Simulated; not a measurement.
# TeCs2Re6, r2SCAN: a self-consistent calculation at fixed positions

Program: an electronic-structure code (development build), plane waves with its own PAW datasets. The cell is a known structure type with other elements put in, at an estimated volume. It was generated, and needn't be a real material.

## Input

Lengths are in Å, energies in eV and positions fractional. Keys for the starting density, mixing and convergence are left out.

```yaml
crystal:
  lattice:
    - [0.0, 4.77351309, 4.77351309]
    - [4.77351309, 0.0, 4.77351309]
    - [4.77351309, 4.77351309, 0.0]
  atoms:
    - { symbol: Te, position: [0.0, 0.0, 0.0] }
    - { symbol: Cs, position: [0.25, 0.25, 0.25] }
    - { symbol: Cs, position: [0.75, 0.75, 0.75] }
    - { symbol: Re, position: [0.76, 0.24, 0.24] }
    - { symbol: Re, position: [0.24, 0.76, 0.24] }
    - { symbol: Re, position: [0.24, 0.76, 0.76] }
    - { symbol: Re, position: [0.76, 0.24, 0.76] }
    - { symbol: Re, position: [0.24, 0.24, 0.76] }
    - { symbol: Re, position: [0.76, 0.76, 0.24] }
kpoints:
  mp_grid: { grid: [3, 3, 3], shift: [0.0, 0.0, 0.0] }
magnetization:
  spin_polarized: false
scf:
  occupations: { method: fermi_dirac }
  lower_state_search: "off"
hamiltonian:
  pseudopotentials: { kind: paw }
  xc: r2scan
basis:
  ecutwfc: 500
```

## Result

- Free energy: -83617.7881 eV per cell, -9290.8653 eV per atom (its zero depends on the PAW datasets)
- Energy extrapolated to zero smearing: -83617.4123 eV per cell
- Valence electrons: 124
- k-points at the start of the run: 4
- Spin: not polarised

Electrons near each atom are the smooth valence density's integral over a sphere (radii in Å: Te 1.40, Cs 1.40, Re 1.40). The spheres may overlap, only waves up to 11 Å⁻¹ are summed, and the values aren't ionic charges.

| Atom | Electrons |
|---|---|
| Te 1 | 16.09 |
| Cs 2 | 6.79 |
| Cs 3 | 6.79 |
| Re 4 | 13.48 |
| Re 5 | 13.48 |
| Re 6 | 13.48 |
| Re 7 | 13.48 |
| Re 8 | 13.48 |
| Re 9 | 13.48 |

Long-wave Fourier components of the smooth valence density, as its integral over the cell times exp(-iG·r), in electrons:

| h k l | d, Å | Re | Im |
|---|---|---|---|
| 0 0 1 | 5.512 | 18.0 | 0.00 |
| 0 1 0 | 5.512 | 18.0 | 0.00 |
| 1 0 0 | 5.512 | 18.0 | 0.00 |
| 1 1 1 | 5.512 | 18.0 | 0.00 |
| 0 1 1 | 4.774 | 24.8 | 0.00 |
| 1 0 1 | 4.774 | 24.8 | 0.00 |
| 1 1 0 | 4.774 | 24.8 | 0.00 |
| 1 2 1 | 3.375 | -0.34 | 0.00 |
| 2 1 1 | 3.375 | -0.34 | 0.00 |
| 0 1 -1 | 3.375 | -0.34 | 0.00 |
| 1 0 -1 | 3.375 | -0.34 | 0.00 |
| 1 1 2 | 3.375 | -0.34 | 0.00 |
| 1 -1 0 | 3.375 | -0.34 | 0.00 |
| 0 1 2 | 2.878 | 7.92 | 0.00 |

This state isn't known to be the ground state.
